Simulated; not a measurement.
# Sc2O6B2, a composed functional: a self-consistent calculation at fixed positions

Program: an electronic-structure code (development build), plane waves with its own PAW datasets. The cell is a known structure type with other elements put in, at an estimated volume. It was generated, and needn't be a real material.

## Input

Lengths are in Å, energies in eV and positions fractional. Keys for the starting density, mixing and convergence are left out.

```yaml
crystal:
  lattice:
    - [2.350746, 4.071607, 0.0]
    - [-2.350746, 4.071607, 0.0]
    - [-2.350746, 1.357199, 5.168934]
  atoms:
    - { symbol: Sc, position: [0.0, 0.0, 0.0] }
    - { symbol: Sc, position: [0.5, 0.0, 0.5] }
    - { symbol: O, position: [0.9713, 0.7787, 0.75] }
    - { symbol: O, position: [0.25, 0.2213, 0.75] }
    - { symbol: O, position: [0.5287, 0.5, 0.75] }
    - { symbol: O, position: [0.0287, 0.2213, 0.25] }
    - { symbol: O, position: [0.75, 0.7787, 0.25] }
    - { symbol: O, position: [0.4713, 0.5, 0.25] }
    - { symbol: B, position: [0.25, 0.5, 0.75] }
    - { symbol: B, position: [0.75, 0.5, 0.25] }
kpoints:
  mp_grid: { grid: [5, 5, 4], shift: [0.0, 0.5, 0.0] }
magnetization:
  spin_polarized: false
scf:
  occupations: { method: fermi_dirac }
  lower_state_search: "off"
hamiltonian:
  pseudopotentials: { kind: paw }
  xc:
    exchange: { pbe: { weight: 1.0, kappa: 1.202, mu: 0.2796 } }
    correlation: pbe
basis:
  ecutwfc: 420
```

## Result

- Free energy: -8086.4362 eV per cell, -808.6436 eV per atom (its zero depends on the PAW datasets)
- Energy extrapolated to zero smearing: -8086.4362 eV per cell
- Valence electrons: 64
- k-points at the start of the run: 33
- Spin: not polarised

Electrons near each atom are the smooth valence density's integral over a sphere (radii in Å: Sc 1.40, O 0.95, B 1.15). The spheres may overlap, only waves up to 11 Å⁻¹ are summed, and the values aren't ionic charges.

| Atom | Electrons |
|---|---|
| Sc 1 | 9.78 |
| Sc 2 | 9.78 |
| O 3 | 6.01 |
| O 4 | 6.01 |
| O 5 | 6.01 |
| O 6 | 6.01 |
| O 7 | 6.01 |
| O 8 | 6.01 |
| B 9 | 6.29 |
| B 10 | 6.29 |

Long-wave Fourier components of the smooth valence density, as its integral over the cell times exp(-iG·r), in electrons:

| h k l | d, Å | Re | Im |
|---|---|---|---|
| 0 1 0 | 3.605 | 4.84 | 0.00 |
| 1 0 -1 | 3.605 | 4.84 | 0.00 |
| 1 1 1 | 3.605 | 4.84 | 0.00 |
| 0 1 2 | 2.808 | 19.6 | 0.00 |
| 1 0 1 | 2.808 | 19.6 | 0.00 |
| 1 1 -1 | 2.808 | 19.6 | 0.00 |
| 0 0 2 | 2.584 | -15.7 | 0.00 |
| 1 2 1 | 2.351 | 1.74 | 0.00 |
| 1 -1 -1 | 2.351 | 1.74 | 0.00 |
| 2 1 0 | 2.351 | 1.74 | 0.00 |
| 1 2 0 | 2.140 | -15.8 | 0.00 |
| 1 2 2 | 2.140 | 15.8 | 0.00 |
| 1 -1 0 | 2.140 | 15.8 | 0.00 |
| 1 -1 -2 | 2.140 | -15.8 | 0.00 |

This state isn't known to be the ground state.
